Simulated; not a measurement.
# Ge2Zn2Se8Ca4, a composed functional: a self-consistent calculation at fixed positions

Program: an electronic-structure code (development build), plane waves with its own PAW datasets. The cell is a known structure type with other elements put in, at an estimated volume. It was generated, and needn't be a real material.

## Input

Lengths are in Å, energies in eV and positions fractional. Keys for the starting density, mixing and convergence are left out.

```yaml
crystal:
  lattice:
    - [6.817537, 0.0, 0.0]
    - [0.0, 7.159896, 0.0]
    - [-0.104968, 0.0, 8.591238]
  atoms:
    - { symbol: Ge, position: [0.8108, 0.3221, 0.0222] }
    - { symbol: Ge, position: [0.3108, 0.6779, 0.5222] }
    - { symbol: Zn, position: [0.3098, 0.1776, 0.7667] }
    - { symbol: Zn, position: [0.8098, 0.8224, 0.2667] }
    - { symbol: Se, position: [0.1709, 0.3152, 0.0132] }
    - { symbol: Se, position: [0.6709, 0.6848, 0.5132] }
    - { symbol: Se, position: [0.6824, 0.1812, 0.7831] }
    - { symbol: Se, position: [0.1824, 0.8188, 0.2831] }
    - { symbol: Se, position: [0.6945, 0.648, 0.0291] }
    - { symbol: Se, position: [0.1945, 0.352, 0.5291] }
    - { symbol: Se, position: [0.6965, 0.1572, 0.2561] }
    - { symbol: Se, position: [0.1965, 0.8428, 0.7561] }
    - { symbol: Ca, position: [0.307, 0.173, 0.287] }
    - { symbol: Ca, position: [0.807, 0.827, 0.787] }
    - { symbol: Ca, position: [0.314, 0.672, 0.995] }
    - { symbol: Ca, position: [0.814, 0.328, 0.495] }
kpoints:
  mp_grid: { grid: [3, 3, 2], shift: [0.0, 0.5, 0.0] }
magnetization:
  spin_polarized: false
scf:
  occupations: { method: fermi_dirac }
  lower_state_search: "off"
hamiltonian:
  pseudopotentials: { kind: paw }
  xc: { exchange: pbe, correlation: pbe }
basis:
  ecutwfc: 420
```

## Result

- Free energy: -66261.0050 eV per cell, -4141.3128 eV per atom (its zero depends on the PAW datasets)
- Energy extrapolated to zero smearing: -66260.9958 eV per cell
- Valence electrons: 220
- k-points at the start of the run: 8
- Spin: not polarised

Electrons near each atom are the smooth valence density's integral over a sphere (radii in Å: Ge 1.40, Zn 1.40, Se 1.40, Ca 1.40). The spheres may overlap, only waves up to 11 Å⁻¹ are summed, and the values aren't ionic charges.

| Atom | Electrons |
|---|---|
| Ge 1 | 12.99 |
| Ge 2 | 12.99 |
| Zn 3 | 11.19 |
| Zn 4 | 11.19 |
| Se 5 | 15.19 |
| Se 6 | 15.19 |
| Se 7 | 15.19 |
| Se 8 | 15.19 |
| Se 9 | 15.26 |
| Se 10 | 15.26 |
| Se 11 | 15.27 |
| Se 12 | 15.27 |
| Ca 13 | 8.69 |
| Ca 14 | 8.69 |
| Ca 15 | 8.68 |
| Ca 16 | 8.68 |

Long-wave Fourier components of the smooth valence density, as its integral over the cell times exp(-iG·r), in electrons:

| h k l | d, Å | Re | Im |
|---|---|---|---|
| 0 1 0 | 7.160 | -2.35 | 0.00 |
| 0 1 1 | 5.500 | 5.02 | -14.2 |
| 0 1 -1 | 5.500 | -5.02 | -14.2 |
| 1 0 -1 | 5.372 | -7.61 | 19.7 |
| 1 0 1 | 5.309 | 17.7 | 9.51 |
| 1 1 0 | 4.937 | 3.89 | -3.38 |
| 1 -1 0 | 4.937 | -3.89 | 3.38 |
| 1 1 -1 | 4.297 | -3.59 | -5.55 |
| 1 -1 -1 | 4.297 | -3.59 | -5.55 |
| 0 0 2 | 4.296 | 4.37 | 4.04 |
| 1 1 1 | 4.264 | 1.07 | -6.62 |
| 1 -1 1 | 4.264 | 1.07 | -6.62 |
| 0 1 2 | 3.683 | -75.0 | 18.8 |
| 0 1 -2 | 3.683 | -75.0 | -18.8 |

This state isn't known to be the ground state.
